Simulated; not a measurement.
# AlSi15C16, PBE: a self-consistent calculation at fixed positions

Program: an electronic-structure code (development build), plane waves with its own PAW datasets. The cell is a crystal's, with a point defect. It was generated, and needn't be a real material.

## Input

Lengths are in Å, energies in eV and positions fractional. Keys for the starting density, mixing and convergence are left out.

```yaml
crystal:
  lattice:
    - [6.10199165, 0.0, 0.0]
    - [-3.05099583, 5.28447978, 0.0]
    - [0.0, 0.0, 9.85471652]
  atoms:
    - { symbol: Al, position: [0.166666667, 0.833333333, 0.0] }
    - { symbol: Si, position: [0.166666667, 0.833333333, 0.5] }
    - { symbol: Si, position: [0.166666667, 0.333333333, 0.0] }
    - { symbol: Si, position: [0.166666667, 0.333333333, 0.5] }
    - { symbol: Si, position: [0.666666667, 0.833333333, 0.0] }
    - { symbol: Si, position: [0.666666667, 0.833333333, 0.5] }
    - { symbol: Si, position: [0.666666667, 0.333333333, 0.0] }
    - { symbol: Si, position: [0.666666667, 0.333333333, 0.5] }
    - { symbol: Si, position: [0.333333333, 0.666666667, 0.25] }
    - { symbol: Si, position: [0.333333333, 0.666666667, 0.75] }
    - { symbol: Si, position: [0.333333333, 0.166666667, 0.25] }
    - { symbol: Si, position: [0.333333333, 0.166666667, 0.75] }
    - { symbol: Si, position: [0.833333333, 0.666666667, 0.25] }
    - { symbol: Si, position: [0.833333333, 0.666666667, 0.75] }
    - { symbol: Si, position: [0.833333333, 0.166666667, 0.25] }
    - { symbol: Si, position: [0.833333333, 0.166666667, 0.75] }
    - { symbol: C, position: [0.166666667, 0.833333333, 0.191158303], spin: 0.25 }
    - { symbol: C, position: [0.166666667, 0.833333333, 0.6895] }
    - { symbol: C, position: [0.166666667, 0.333333333, 0.1895] }
    - { symbol: C, position: [0.166666667, 0.333333333, 0.6895] }
    - { symbol: C, position: [0.666666667, 0.833333333, 0.1895] }
    - { symbol: C, position: [0.666666667, 0.833333333, 0.6895] }
    - { symbol: C, position: [0.666666667, 0.333333333, 0.1895] }
    - { symbol: C, position: [0.666666667, 0.333333333, 0.6895] }
    - { symbol: C, position: [0.333333333, 0.666666667, 0.4395] }
    - { symbol: C, position: [0.33479795, 0.66520205, 0.938968344], spin: 0.25 }
    - { symbol: C, position: [0.333333333, 0.166666667, 0.4395] }
    - { symbol: C, position: [0.33479795, 0.1695959, 0.938968344], spin: 0.25 }
    - { symbol: C, position: [0.833333333, 0.666666667, 0.4395] }
    - { symbol: C, position: [0.8304041, 0.66520205, 0.938968344], spin: 0.25 }
    - { symbol: C, position: [0.833333333, 0.166666667, 0.4395] }
    - { symbol: C, position: [0.833333333, 0.166666667, 0.9395] }
kpoints:
  mp_grid: { grid: [4, 4, 2], shift: [0.0, 0.0, 0.5] }
magnetization:
  spin_polarized: true
scf:
  occupations: { method: fermi_dirac }
hamiltonian:
  pseudopotentials: { kind: paw }
  xc: pbe
basis:
  ecutwfc: 420
```

## Result

- Free energy: -14093.2536 eV per cell, -440.4142 eV per atom (its zero depends on the PAW datasets)
- Energy extrapolated to zero smearing: -14093.1821 eV per cell
- Valence electrons: 127
- k-points at the start of the run: 5
- Spin: collinear, with every site's spin moment under 0.01 μB

Electrons near each atom are the smooth valence density's integral over a sphere (radii in Å: Al 1.40, Si 1.40, C 1.06). The spheres may overlap, only waves up to 11 Å⁻¹ are summed, and the values aren't ionic charges.

| Atom | Electrons |
|---|---|
| Al 1 | 3.66 |
| Si 2 | 4.70 |
| Si 3 | 4.71 |
| Si 4 | 4.70 |
| Si 5 | 4.71 |
| Si 6 | 4.70 |
| Si 7 | 4.71 |
| Si 8 | 4.70 |
| Si 9 | 4.71 |
| Si 10 | 4.70 |
| Si 11 | 4.71 |
| Si 12 | 4.70 |
| Si 13 | 4.71 |
| Si 14 | 4.70 |
| Si 15 | 4.70 |
| Si 16 | 4.70 |
| C 17 | 4.32 |
| C 18 | 4.33 |
| C 19 | 4.34 |
| C 20 | 4.34 |
| C 21 | 4.34 |
| C 22 | 4.34 |
| C 23 | 4.34 |
| C 24 | 4.34 |
| C 25 | 4.34 |
| C 26 | 4.31 |
| C 27 | 4.34 |
| C 28 | 4.31 |
| C 29 | 4.34 |
| C 30 | 4.31 |
| C 31 | 4.34 |
| C 32 | 4.33 |

Long-wave Fourier components of the smooth valence density, as its integral over the cell times exp(-iG·r), in electrons:

| h k l | d, Å | Re | Im |
|---|---|---|---|
| 0 0 1 | 9.855 | -0.93 | 0.01 |
| 0 1 0 | 5.285 | -0.52 | -0.69 |
| 1 -1 0 | 5.285 | 0.52 | 0.69 |
| 1 0 0 | 5.285 | -0.52 | 0.69 |
| 0 0 2 | 4.927 | -0.82 | 0.14 |
| 1 -1 1 | 4.657 | 0.45 | 0.78 |
| 1 -1 -1 | 4.657 | 0.55 | 0.60 |
| 0 1 1 | 4.657 | -0.45 | -0.78 |
| 0 1 -1 | 4.657 | -0.55 | -0.60 |
| 1 0 1 | 4.657 | -0.55 | 0.60 |
| 1 0 -1 | 4.657 | -0.45 | 0.78 |
| 0 1 2 | 3.604 | -0.42 | -0.69 |
| 0 1 -2 | 3.604 | -0.39 | -0.52 |
| 1 0 2 | 3.604 | -0.39 | 0.52 |

This state isn't known to be the ground state.
